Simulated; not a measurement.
# O8Li2In2, PBE: a self-consistent calculation at fixed positions

Program: an electronic-structure code (development build), plane waves with its own PAW datasets. The cell is a known structure type with other elements put in, then strained and with its atoms displaced. It was generated, and needn't be a real material.

## Input

Lengths are in Å, energies in eV and positions fractional. Keys for the starting density, mixing and convergence are left out.

```yaml
crystal:
  lattice:
    - [4.73477, 0.108021, 0.00925]
    - [0.129152, 5.56565, 0.159725]
    - [-0.115852, 0.139721, 5.250772]
  atoms:
    - { symbol: O, position: [0.235152, 0.117346, 0.596428] }
    - { symbol: O, position: [0.758839, 0.116929, 0.901327] }
    - { symbol: O, position: [0.759556, 0.865631, 0.393934] }
    - { symbol: O, position: [0.238741, 0.883551, 0.103891] }
    - { symbol: O, position: [0.278926, 0.398275, 0.068007] }
    - { symbol: O, position: [0.704475, 0.39975, 0.439516] }
    - { symbol: O, position: [0.690566, 0.605163, 0.925914] }
    - { symbol: O, position: [0.254418, 0.622, 0.567941] }
    - { symbol: Li, position: [0.499419, 0.676618, 0.245148] }
    - { symbol: Li, position: [0.511409, 0.333068, 0.759048] }
    - { symbol: In, position: [0.018689, 0.1719, 0.264398] }
    - { symbol: In, position: [0.997699, 0.803662, 0.742057] }
kpoints:
  mp_grid: { grid: [4, 3, 4], shift: [0.5, 0.0, 0.0] }
magnetization:
  spin_polarized: false
scf:
  occupations: { method: fermi_dirac }
  lower_state_search: "off"
hamiltonian:
  pseudopotentials: { kind: paw }
  xc: pbe
basis:
  ecutwfc: 420
```

## Result

- Free energy: -16125.9811 eV per cell, -1343.8318 eV per atom (its zero depends on the PAW datasets)
- Energy extrapolated to zero smearing: -16125.6311 eV per cell
- Valence electrons: 80
- k-points at the start of the run: 24
- Spin: not polarised

Electrons near each atom are the smooth valence density's integral over a sphere (radii in Å: O 0.95, Li 1.40, In 1.40). The spheres may overlap, only waves up to 11 Å⁻¹ are summed, and the values aren't ionic charges.

| Atom | Electrons |
|---|---|
| O 1 | 5.47 |
| O 2 | 5.39 |
| O 3 | 5.43 |
| O 4 | 5.45 |
| O 5 | 5.38 |
| O 6 | 5.35 |
| O 7 | 5.37 |
| O 8 | 5.49 |
| Li 9 | 4.36 |
| Li 10 | 4.18 |
| In 11 | 11.79 |
| In 12 | 11.98 |

Long-wave Fourier components of the smooth valence density, as its integral over the cell times exp(-iG·r), in electrons:

| h k l | d, Å | Re | Im |
|---|---|---|---|
| 0 1 0 | 5.555 | 4.94 | 1.81 |
| 0 0 1 | 5.245 | -1.45 | 0.04 |
| 1 0 0 | 4.730 | 12.0 | -1.37 |
| 0 1 1 | 3.924 | -9.91 | -1.92 |
| 0 1 -1 | 3.712 | 8.65 | 1.07 |
| 1 1 0 | 3.688 | 12.4 | -0.26 |
| 1 0 -1 | 3.552 | -0.92 | 0.04 |
| 1 -1 0 | 3.520 | 13.6 | -1.47 |
| 1 0 1 | 3.475 | -3.94 | 0.29 |
| 1 1 1 | 3.045 | -15.5 | 0.77 |
| 1 -1 -1 | 2.995 | -15.0 | 3.89 |
| 1 1 -1 | 2.989 | 16.1 | -0.09 |
| 1 -1 1 | 2.855 | 14.8 | -0.60 |
| 0 2 0 | 2.777 | -7.00 | -1.60 |

This state isn't known to be the ground state.
